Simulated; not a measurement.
# Pr2Lu2Se6, PBE: a self-consistent calculation at fixed positions

Program: an electronic-structure code (development build), plane waves with its own PAW datasets. The cell matches entry 4338939 of the Crystallography Open Database, at 1.050 times its volume per atom.

## Input

Lengths are in Å, energies in eV and positions fractional. Keys for the starting density, mixing and convergence are left out.

```yaml
crystal:
  lattice:
    - [4.070467, 0.0, 0.0]
    - [2.035233, -6.603888, 0.0]
    - [0.0, 0.0, -10.025755]
  atoms:
    - { symbol: Pr, position: [0.74823, 0.50354, 0.75] }
    - { symbol: Pr, position: [0.25177, 0.49646, 0.25] }
    - { symbol: Lu, position: [0.0, 0.0, 0.0] }
    - { symbol: Lu, position: [0.0, 0.0, 0.5] }
    - { symbol: Se, position: [0.35622, 0.28756, 0.93766] }
    - { symbol: Se, position: [0.64378, 0.71244, 0.43766] }
    - { symbol: Se, position: [0.64378, 0.71244, 0.06234] }
    - { symbol: Se, position: [0.35622, 0.28756, 0.56234] }
    - { symbol: Se, position: [0.08646, 0.82708, 0.75] }
    - { symbol: Se, position: [0.91354, 0.17292, 0.25] }
kpoints:
  mp_grid: { grid: [5, 3, 2], shift: [0.5, 0.5, 0.5] }
magnetization:
  spin_polarized: false
scf:
  occupations: { method: fermi_dirac }
  lower_state_search: "off"
hamiltonian:
  pseudopotentials: { kind: paw }
  xc: pbe
basis:
  ecutwfc: 420
```

## Result

- Free energy: -76165.6203 eV per cell, -7616.5620 eV per atom (its zero depends on the PAW datasets)
- Energy extrapolated to zero smearing: -76165.0871 eV per cell
- Valence electrons: 172
- k-points at the start of the run: 8
- Spin: not polarised

Electrons near each atom are the smooth valence density's integral over a sphere (radii in Å: Pr 1.40, Lu 1.40, Se 1.40). The spheres may overlap, only waves up to 11 Å⁻¹ are summed, and the values aren't ionic charges.

| Atom | Electrons |
|---|---|
| Pr 1 | 10.31 |
| Pr 2 | 10.31 |
| Lu 3 | 22.78 |
| Lu 4 | 22.78 |
| Se 5 | 15.06 |
| Se 6 | 15.06 |
| Se 7 | 15.06 |
| Se 8 | 15.06 |
| Se 9 | 15.16 |
| Se 10 | 15.16 |

Long-wave Fourier components of the smooth valence density, as its integral over the cell times exp(-iG·r), in electrons:

| h k l | d, Å | Re | Im |
|---|---|---|---|
| 0 1 0 | 6.604 | 24.2 | 0.00 |
| 0 1 1 | 5.515 | -4.52 | 0.00 |
| 0 1 -1 | 5.515 | 4.52 | 0.00 |
| 0 0 2 | 5.013 | 35.6 | 0.00 |
| 0 1 2 | 3.993 | 34.3 | 0.00 |
| 0 1 -2 | 3.993 | 34.3 | 0.00 |
| 1 1 0 | 3.890 | 29.0 | 0.00 |
| 1 0 0 | 3.890 | 29.0 | 0.00 |
| 1 1 1 | 3.627 | -13.3 | 0.00 |
| 1 1 -1 | 3.627 | 13.3 | 0.00 |
| 1 0 1 | 3.627 | 13.3 | 0.00 |
| 1 0 -1 | 3.627 | -13.3 | 0.00 |
| 0 2 0 | 3.302 | -5.71 | 0.00 |
| 0 2 1 | 3.136 | -25.8 | 0.00 |

This state isn't known to be the ground state.
